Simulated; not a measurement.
# Sb4Ca8, PBE: a self-consistent calculation at fixed positions

Program: an electronic-structure code (development build), plane waves with its own PAW datasets. The cell is a slab in vacuum. It was generated, and needn't be a real material.

## Input

Lengths are in Å, energies in eV and positions fractional. Keys for the starting density, mixing and convergence are left out.

```yaml
crystal:
  lattice:
    - [6.418395, 0.0, 0.0]
    - [3.247912, 7.993491, 0.0]
    - [0.0, 0.0, 19.018829]
  atoms:
    - { symbol: Sb, position: [0.497942, 0.73969, 0.1233] }
    - { symbol: Sb, position: [0.004655, 0.733876, 0.302921] }
    - { symbol: Ca, position: [0.038816, 0.686069, 0.130052] }
    - { symbol: Ca, position: [0.528141, 0.654689, 0.298539] }
    - { symbol: Ca, position: [0.674102, 0.355145, 0.132923] }
    - { symbol: Ca, position: [0.187003, 0.336165, 0.301314] }
    - { symbol: Ca, position: [0.115718, 0.022788, 0.0397] }
    - { symbol: Ca, position: [0.605764, 0.015852, 0.212627] }
    - { symbol: Ca, position: [0.579683, 0.022115, 0.044832] }
    - { symbol: Ca, position: [0.119663, 0.986169, 0.21273] }
    - { symbol: Sb, position: [0.258075, 0.269479, 0.128283] }
    - { symbol: Sb, position: [0.726411, 0.299422, 0.307543] }
kpoints:
  mp_grid: { grid: [3, 3, 1], shift: [0.0, 0.5, 0.0] }
magnetization:
  spin_polarized: false
scf:
  occupations: { method: fermi_dirac }
  lower_state_search: "off"
hamiltonian:
  pseudopotentials: { kind: paw }
  xc: pbe
basis:
  ecutwfc: 420
```

## Result

- Free energy: -40477.4289 eV per cell, -3373.1191 eV per atom (its zero depends on the PAW datasets)
- Energy extrapolated to zero smearing: -40477.2794 eV per cell
- Valence electrons: 140
- k-points at the start of the run: 5
- Spin: not polarised

Electrons near each atom are the smooth valence density's integral over a sphere (radii in Å: Sb 1.40, Ca 1.40). The spheres may overlap, only waves up to 11 Å⁻¹ are summed, and the values aren't ionic charges.

| Atom | Electrons |
|---|---|
| Sb 1 | 13.28 |
| Sb 2 | 13.17 |
| Ca 3 | 8.42 |
| Ca 4 | 8.44 |
| Ca 5 | 8.43 |
| Ca 6 | 8.38 |
| Ca 7 | 8.49 |
| Ca 8 | 8.56 |
| Ca 9 | 8.57 |
| Ca 10 | 8.56 |
| Sb 11 | 13.32 |
| Sb 12 | 13.19 |

Long-wave Fourier components of the smooth valence density, as its integral over the cell times exp(-iG·r), in electrons:

| h k l | d, Å | Re | Im |
|---|---|---|---|
| 0 0 1 | 19.019 | 41.3 | -106 |
| 0 0 2 | 9.509 | -39.2 | -35.5 |
| 0 1 0 | 7.994 | 8.71 | -1.06 |
| 0 1 1 | 7.369 | 18.1 | 0.03 |
| 0 1 -1 | 7.369 | 17.6 | -1.65 |
| 0 0 3 | 6.340 | 4.73 | -4.69 |
| 0 1 2 | 6.119 | 12.0 | -15.8 |
| 0 1 -2 | 6.119 | 11.0 | 12.2 |
| 1 1 0 | 5.966 | 1.70 | 0.01 |
| 1 0 0 | 5.946 | -4.60 | -3.19 |
| 1 1 1 | 5.693 | -5.12 | -9.22 |
| 1 1 -1 | 5.693 | -9.50 | -2.68 |
| 1 0 1 | 5.675 | -10.2 | -8.00 |
| 1 0 -1 | 5.675 | -9.71 | -11.1 |

This state isn't known to be the ground state.
